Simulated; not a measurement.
# Re4F8, PBE: a self-consistent calculation at fixed positions

Program: an electronic-structure code (development build), plane waves with its own PAW datasets. The cell is a known structure type with other elements put in, at an estimated volume. It was generated, and needn't be a real material.

## Input

Lengths are in Å, energies in eV and positions fractional. Keys for the starting density, mixing and convergence are left out.

```yaml
crystal:
  lattice:
    - [3.785691, 0.0, 0.0]
    - [0.0, 6.690275, 0.0]
    - [-1.891948, 0.0, 4.807913]
  atoms:
    - { symbol: Re, position: [0.3549, 0.34041, 0.19965] }
    - { symbol: Re, position: [0.6451, 0.84041, 0.30035] }
    - { symbol: Re, position: [0.6451, 0.65959, 0.80035] }
    - { symbol: Re, position: [0.3549, 0.15959, 0.69965] }
    - { symbol: F, position: [0.194, 0.038, 0.0311] }
    - { symbol: F, position: [0.806, 0.538, 0.4689] }
    - { symbol: F, position: [0.806, 0.962, 0.9689] }
    - { symbol: F, position: [0.194, 0.462, 0.5311] }
    - { symbol: F, position: [0.259, 0.6381, 0.024] }
    - { symbol: F, position: [0.741, 0.1381, 0.476] }
    - { symbol: F, position: [0.741, 0.3619, 0.976] }
    - { symbol: F, position: [0.259, 0.8619, 0.524] }
kpoints:
  mp_grid: { grid: [5, 3, 4], shift: [0.5, 0.0, 0.0] }
magnetization:
  spin_polarized: false
scf:
  occupations: { method: cold, width: 0.0291 }
  lower_state_search: "off"
hamiltonian:
  pseudopotentials: { kind: paw }
  xc: pbe
basis:
  ecutwfc: 420
```

## Result

- Free energy: -49905.5269 eV per cell, -4158.7939 eV per atom (its zero depends on the PAW datasets)
- Energy extrapolated to zero smearing: -49905.5262 eV per cell
- Valence electrons: 116
- k-points at the start of the run: 22
- Spin: not polarised

Electrons near each atom are the smooth valence density's integral over a sphere (radii in Å: Re 1.40, F 0.96). The spheres may overlap, only waves up to 11 Å⁻¹ are summed, and the values aren't ionic charges.

| Atom | Electrons |
|---|---|
| Re 1 | 13.68 |
| Re 2 | 13.68 |
| Re 3 | 13.68 |
| Re 4 | 13.68 |
| F 5 | 6.91 |
| F 6 | 6.91 |
| F 7 | 6.91 |
| F 8 | 6.91 |
| F 9 | 6.79 |
| F 10 | 6.79 |
| F 11 | 6.79 |
| F 12 | 6.79 |

Long-wave Fourier components of the smooth valence density, as its integral over the cell times exp(-iG·r), in electrons:

| h k l | d, Å | Re | Im |
|---|---|---|---|
| 0 1 1 | 3.904 | 0.61 | 0.00 |
| 0 1 -1 | 3.904 | 0.61 | 0.00 |
| 1 0 0 | 3.523 | -16.7 | 0.00 |
| 0 2 0 | 3.345 | 0.57 | 0.00 |
| 1 1 0 | 3.117 | -11.3 | 0.00 |
| 1 -1 0 | 3.117 | 11.3 | 0.00 |
| 1 1 -1 | 3.117 | -0.65 | 0.00 |
| 1 -1 -1 | 3.117 | -0.65 | 0.00 |
| 0 2 1 | 2.746 | 20.8 | 0.00 |
| 0 2 -1 | 2.746 | -20.8 | 0.00 |
| 1 0 -2 | 2.446 | 41.5 | 0.00 |
| 1 2 0 | 2.426 | 12.5 | 0.00 |
| 1 -2 0 | 2.426 | 12.5 | 0.00 |
| 1 2 -1 | 2.426 | -6.48 | 0.00 |

This state isn't known to be the ground state.
